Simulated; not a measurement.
# Sm3Pt3Mg3, PBE: a self-consistent calculation at fixed positions

Program: an electronic-structure code (development build), plane waves with its own PAW datasets. The cell is strained, with displaced atoms. It was generated, and needn't be a real material.

## Input

Lengths are in Å, energies in eV and positions fractional. Keys for the starting density, mixing and convergence are left out.

```yaml
crystal:
  lattice:
    - [3.823358, 6.609019, 0.000557]
    - [-3.763082, 6.574218, 0.032941]
    - [-0.01784, 0.010654, 4.203522]
  atoms:
    - { symbol: Sm, position: [0.424443, 0.593403, 0.023093] }
    - { symbol: Sm, position: [0.574433, 0.029855, 0.984584] }
    - { symbol: Sm, position: [0.984561, 0.422044, 0.991598] }
    - { symbol: Pt, position: [0.987384, 0.003877, 0.995279] }
    - { symbol: Mg, position: [0.731014, 0.248812, 0.535694] }
    - { symbol: Mg, position: [0.254582, 0.991583, 0.481464] }
    - { symbol: Mg, position: [0.015437, 0.776599, 0.512812] }
    - { symbol: Pt, position: [0.326917, 0.324823, 0.504402] }
    - { symbol: Pt, position: [0.667798, 0.691155, 0.510779] }
kpoints:
  mp_grid: { grid: [3, 3, 4], shift: [0.0, 0.5, 0.0] }
magnetization:
  spin_polarized: false
scf:
  occupations: { method: fermi_dirac }
  lower_state_search: "off"
hamiltonian:
  pseudopotentials: { kind: paw }
  xc: pbe
basis:
  ecutwfc: 420
```

## Result

- Free energy: -68068.1400 eV per cell, -7563.1267 eV per atom (its zero depends on the PAW datasets)
- Energy extrapolated to zero smearing: -68066.8986 eV per cell
- Valence electrons: 132
- k-points at the start of the run: 19
- Spin: not polarised

Electrons near each atom are the smooth valence density's integral over a sphere (radii in Å: Sm 1.40, Pt 1.40, Mg 1.40). The spheres may overlap, only waves up to 11 Å⁻¹ are summed, and the values aren't ionic charges.

| Atom | Electrons |
|---|---|
| Sm 1 | 13.67 |
| Sm 2 | 13.73 |
| Sm 3 | 13.65 |
| Pt 4 | 16.99 |
| Mg 5 | 9.04 |
| Mg 6 | 9.02 |
| Mg 7 | 9.06 |
| Pt 8 | 16.95 |
| Pt 9 | 16.93 |

Long-wave Fourier components of the smooth valence density, as its integral over the cell times exp(-iG·r), in electrons:

| h k l | d, Å | Re | Im |
|---|---|---|---|
| 1 0 0 | 6.601 | -2.46 | 1.34 |
| 1 1 0 | 6.591 | -0.47 | 1.62 |
| 0 1 0 | 6.549 | 3.66 | -0.80 |
| 0 0 1 | 4.203 | -4.32 | 3.34 |
| 2 1 0 | 3.818 | 18.4 | -3.64 |
| 1 -1 0 | 3.793 | 16.4 | 2.69 |
| 1 2 0 | 3.787 | 22.8 | 9.92 |
| 0 1 1 | 3.554 | 8.45 | -1.50 |
| 1 0 -1 | 3.554 | 14.4 | 1.91 |
| 1 1 1 | 3.552 | 9.91 | -2.29 |
| 1 0 1 | 3.538 | 6.10 | 4.25 |
| 1 1 -1 | 3.536 | 13.5 | 0.07 |
| 0 1 -1 | 3.522 | 4.58 | -3.15 |
| 2 0 0 | 3.301 | 12.0 | 0.60 |

This state isn't known to be the ground state.
